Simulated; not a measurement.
# SSn, r2SCAN: a self-consistent calculation at fixed positions

Program: an electronic-structure code (development build), plane waves with its own PAW datasets. The cell matches entry 1537798 of the Crystallography Open Database, at 0.970 times its volume per atom.

## Input

Lengths are in Å, energies in eV and positions fractional. Keys for the starting density, mixing and convergence are left out.

```yaml
crystal:
  lattice:
    - [0.0, 2.8705904, 2.8705904]
    - [2.8705904, 0.0, 2.8705904]
    - [2.8705904, 2.8705904, 0.0]
  atoms:
    - { symbol: S, position: [0.0, 0.0, 0.0] }
    - { symbol: Sn, position: [0.5, 0.5, 0.5] }
kpoints:
  mp_grid: { grid: [5, 5, 5], shift: [0.0, 0.0, 0.0] }
magnetization:
  spin_polarized: false
scf:
  occupations: { method: tetrahedron }
  lower_state_search: "off"
hamiltonian:
  pseudopotentials: { kind: paw }
  xc: r2scan
basis:
  ecutwfc: 500
```

## Result

- Free energy: -6945.2588 eV per cell, -3472.6294 eV per atom (its zero depends on the PAW datasets)
- Valence electrons: 20
- k-points at the start of the run: 10
- Spin: not polarised

Electrons near each atom are the smooth valence density's integral over a sphere (radii in Å: S 1.32, Sn 1.40). The spheres may overlap, only waves up to 11 Å⁻¹ are summed, and the values aren't ionic charges.

| Atom | Electrons |
|---|---|
| S 1 | 5.28 |
| Sn 2 | 12.03 |

Long-wave Fourier components of the smooth valence density, as its integral over the cell times exp(-iG·r), in electrons:

| h k l | d, Å | Re | Im |
|---|---|---|---|
| 0 1 0 | 3.315 | -5.68 | 0.00 |
| 1 0 0 | 3.315 | -5.68 | 0.00 |
| 0 0 1 | 3.315 | -5.68 | 0.00 |
| 1 1 1 | 3.315 | -5.68 | 0.00 |
| 0 1 1 | 2.871 | 10.3 | 0.00 |
| 1 0 1 | 2.871 | 10.3 | 0.00 |
| 1 1 0 | 2.871 | 10.3 | 0.00 |
| 1 -1 0 | 2.030 | 6.17 | 0.00 |
| 0 1 -1 | 2.030 | 6.17 | 0.00 |
| 1 0 -1 | 2.030 | 6.17 | 0.00 |
| 1 2 1 | 2.030 | 6.17 | 0.00 |
| 2 1 1 | 2.030 | 6.17 | 0.00 |
| 1 1 2 | 2.030 | 6.17 | 0.00 |
| 1 -1 1 | 1.731 | -3.99 | 0.00 |

This state isn't known to be the ground state.
